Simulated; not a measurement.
# Ge2P2O8, a composed functional: a self-consistent calculation at fixed positions

Program: an electronic-structure code (development build), plane waves with its own PAW datasets. The cell is a known structure type with other elements put in, then strained and with its atoms displaced. It was generated, and needn't be a real material.

## Input

Lengths are in Å, energies in eV and positions fractional. Keys for the starting density, mixing and convergence are left out.

```yaml
crystal:
  lattice:
    - [3.395513, 3.460239, -0.00651]
    - [3.370772, -3.435498, -0.034196]
    - [0.040116, -0.027284, -6.779405]
  atoms:
    - { symbol: Ge, position: [0.180886, 0.829274, 0.734675] }
    - { symbol: Ge, position: [0.812236, 0.178818, 0.24481] }
    - { symbol: P, position: [0.312946, 0.300318, 0.985796] }
    - { symbol: P, position: [0.66857, 0.67267, 0.514691] }
    - { symbol: O, position: [0.63538, 0.275817, 0.031507] }
    - { symbol: O, position: [0.376075, 0.730836, 0.542301] }
    - { symbol: O, position: [0.286433, 0.633083, 0.957259] }
    - { symbol: O, position: [0.720215, 0.368298, 0.458622] }
    - { symbol: O, position: [0.218915, 0.155451, 0.827168] }
    - { symbol: O, position: [0.765249, 0.839313, 0.321051] }
    - { symbol: O, position: [0.157763, 0.225429, 0.187663] }
    - { symbol: O, position: [0.82465, 0.776987, 0.693028] }
kpoints:
  mp_grid: { grid: [4, 4, 3], shift: [0.0, 0.5, 0.5] }
magnetization:
  spin_polarized: false
scf:
  occupations: { method: fermi_dirac, width: 0.0372 }
  lower_state_search: "off"
hamiltonian:
  pseudopotentials: { kind: paw }
  xc: { exchange: r2scan, correlation: pbesol }
basis:
  ecutwfc: 500
```

## Result

- Free energy: -14695.4376 eV per cell, -1224.6198 eV per atom (its zero depends on the PAW datasets)
- Energy extrapolated to zero smearing: -14695.4280 eV per cell
- Valence electrons: 86
- k-points at the start of the run: 24
- Spin: not polarised

Electrons near each atom are the smooth valence density's integral over a sphere (radii in Å: Ge 1.40, P 1.39, O 0.95). The spheres may overlap, only waves up to 11 Å⁻¹ are summed, and the values aren't ionic charges.

| Atom | Electrons |
|---|---|
| Ge 1 | 15.12 |
| Ge 2 | 15.06 |
| P 3 | 9.78 |
| P 4 | 9.96 |
| O 5 | 5.98 |
| O 6 | 6.17 |
| O 7 | 5.91 |
| O 8 | 6.02 |
| O 9 | 6.28 |
| O 10 | 6.02 |
| O 11 | 6.00 |
| O 12 | 6.06 |

Long-wave Fourier components of the smooth valence density, as its integral over the cell times exp(-iG·r), in electrons:

| h k l | d, Å | Re | Im |
|---|---|---|---|
| 0 0 1 | 6.779 | -0.34 | 1.00 |
| 1 0 0 | 4.847 | 3.93 | 0.73 |
| 0 1 0 | 4.812 | 6.95 | -0.19 |
| 0 1 1 | 3.950 | -25.2 | -15.1 |
| 1 0 1 | 3.948 | 25.1 | -13.3 |
| 1 0 -1 | 3.938 | -24.2 | -13.0 |
| 0 1 -1 | 3.898 | 24.9 | -15.9 |
| 1 -1 0 | 3.448 | -2.89 | 0.33 |
| 0 0 2 | 3.389 | -12.1 | -0.88 |
| 1 1 0 | 3.383 | 19.2 | -1.94 |
| 1 -1 -1 | 3.083 | -17.1 | -0.62 |
| 1 -1 1 | 3.063 | 18.1 | 1.66 |
| 1 1 1 | 3.042 | 0.73 | 7.20 |
| 1 1 -1 | 3.013 | -1.68 | 6.78 |

This state isn't known to be the ground state.
